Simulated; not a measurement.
# UNi2Ge2, PBE: a self-consistent calculation at fixed positions

Program: an electronic-structure code (development build), plane waves with its own PAW datasets. The cell matches entry 1540359 of the Crystallography Open Database, at 1.019 times its volume per atom.

## Input

Lengths are in Å, energies in eV and positions fractional. Keys for the starting density, mixing and convergence are left out.

```yaml
crystal:
  lattice:
    - [-2.06622125, 2.06622125, 4.76247391]
    - [2.06622125, -2.06622125, 4.76247391]
    - [2.06622125, 2.06622125, -4.76247391]
  atoms:
    - { symbol: U, position: [0.0, 0.0, 0.0] }
    - { symbol: Ni, position: [0.75, 0.25, 0.5] }
    - { symbol: Ni, position: [0.25, 0.75, 0.5] }
    - { symbol: Ge, position: [0.376, 0.376, 0.0] }
    - { symbol: Ge, position: [0.624, 0.624, 0.0] }
kpoints:
  mp_grid: { grid: [5, 5, 6], shift: [0.0, 0.0, 0.5] }
magnetization:
  spin_polarized: true
scf:
  occupations: { method: fermi_dirac }
hamiltonian:
  pseudopotentials: { kind: paw }
  xc: pbe
basis:
  ecutwfc: 420
```

## Result

- Free energy: -34361.9373 eV per cell, -6872.3875 eV per atom (its zero depends on the PAW datasets)
- Energy extrapolated to zero smearing: -34361.7939 eV per cell
- Valence electrons: 78
- k-points at the start of the run: 45
- Spin: collinear
- Total spin moment of the cell: about 2.0 μB

Electrons near each atom are the smooth valence density's integral over a sphere (radii in Å: U 1.40, Ni 1.38, Ge 1.40). The spheres may overlap, only waves up to 11 Å⁻¹ are summed, and the values aren't ionic charges. The spin moments are the program's own, from other spheres that don't overlap.

| Atom | Electrons | Spin moment, μB |
|---|---|---|
| U 1 | 11.00 | 1.94 |
| Ni 2 | 17.83 | -0.05 |
| Ni 3 | 17.83 | -0.05 |
| Ge 4 | 13.39 | -0.01 |
| Ge 5 | 13.39 | -0.01 |

Long-wave Fourier components of the smooth valence density, as the integral over the cell of the density times exp(-iG·r), in electrons:

| h k l | d, Å | Re | Im |
|---|---|---|---|
| 1 1 -1 | 4.763 | -22.3 | 0.00 |
| 0 1 0 | 3.791 | -7.98 | 0.00 |
| 0 1 -1 | 3.791 | -7.98 | 0.00 |
| 1 0 0 | 3.791 | -7.98 | 0.00 |
| 1 0 -1 | 3.791 | -7.98 | 0.00 |
| 0 0 1 | 2.922 | -2.74 | 0.00 |
| 1 -1 0 | 2.922 | -2.74 | 0.00 |
| 1 2 -2 | 2.518 | 15.9 | 0.00 |
| 1 2 -1 | 2.518 | 15.9 | 0.00 |
| 2 1 -2 | 2.518 | 15.9 | 0.00 |
| 2 1 -1 | 2.518 | 15.9 | 0.00 |
| 0 2 -1 | 2.491 | 28.6 | 0.00 |
| 1 1 0 | 2.491 | 28.6 | 0.00 |
| 1 1 -2 | 2.491 | 28.6 | 0.00 |

This state isn't known to be the ground state. An open f shell has many self-consistent states, and a run often ends in a higher one.
